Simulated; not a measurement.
# SnAuY, a composed functional: a self-consistent calculation at fixed positions

Program: an electronic-structure code (development build), plane waves with its own PAW datasets. The cell is a known structure type with other elements put in, then strained and with its atoms displaced. It was generated, and needn't be a real material.

## Input

Lengths are in Å, energies in eV and positions fractional. Keys for the starting density, mixing and convergence are left out.

```yaml
crystal:
  lattice:
    - [-0.095783, 3.215365, 3.384501]
    - [3.490249, -0.071396, 3.360114]
    - [3.340403, 3.041132, 0.07845]
  atoms:
    - { symbol: Sn, position: [0.98482, 0.996005, 0.013499] }
    - { symbol: Au, position: [0.737689, 0.738678, 0.813279] }
    - { symbol: "Y", position: [0.452015, 0.532573, 0.489979] }
kpoints:
  mp_grid: { grid: [5, 5, 5], shift: [0.5, 0.0, 0.0] }
magnetization:
  spin_polarized: false
scf:
  occupations: { method: fermi_dirac }
  lower_state_search: "off"
hamiltonian:
  pseudopotentials: { kind: paw }
  xc: { exchange: { b88: 0.44, rpw86: 0.56 }, correlation: pbe }
basis:
  ecutwfc: 420
```

## Result

- Free energy: -23150.6428 eV per cell, -7716.8809 eV per atom (its zero depends on the PAW datasets)
- Energy extrapolated to zero smearing: -23150.6371 eV per cell
- Valence electrons: 44
- k-points at the start of the run: 63
- Spin: not polarised

Electrons near each atom are the smooth valence density's integral over a sphere (radii in Å: Sn 1.40, Au 1.40, Y 1.40). The spheres may overlap, only waves up to 11 Å⁻¹ are summed, and the values aren't ionic charges.

| Atom | Electrons |
|---|---|
| Sn 1 | 12.39 |
| Au 2 | 18.10 |
| Y 3 | 9.04 |

Long-wave Fourier components of the smooth valence density, as the integral over the cell of the density times exp(-iG·r), in electrons:

| h k l | d, Å | Re | Im |
|---|---|---|---|
| 1 0 0 | 3.942 | 2.34 | 13.1 |
| 0 1 0 | 3.895 | 2.25 | 15.7 |
| 1 1 1 | 3.789 | -0.25 | -14.2 |
| 0 0 1 | 3.669 | 8.40 | 11.3 |
| 0 1 1 | 3.455 | 2.79 | 2.80 |
| 1 1 0 | 3.331 | 2.08 | -0.28 |
| 1 0 1 | 3.156 | 2.07 | 5.91 |
| 1 -1 0 | 2.422 | 19.3 | 2.42 |
| 1 2 1 | 2.420 | 19.7 | -1.43 |
| 1 0 -1 | 2.377 | 18.1 | 6.24 |
| 2 1 1 | 2.329 | 18.2 | 0.96 |
| 0 1 -1 | 2.255 | 16.9 | 3.58 |
| 1 1 2 | 2.248 | 16.1 | -4.61 |
| 0 2 1 | 2.108 | 0.63 | -6.38 |

This state isn't known to be the ground state.
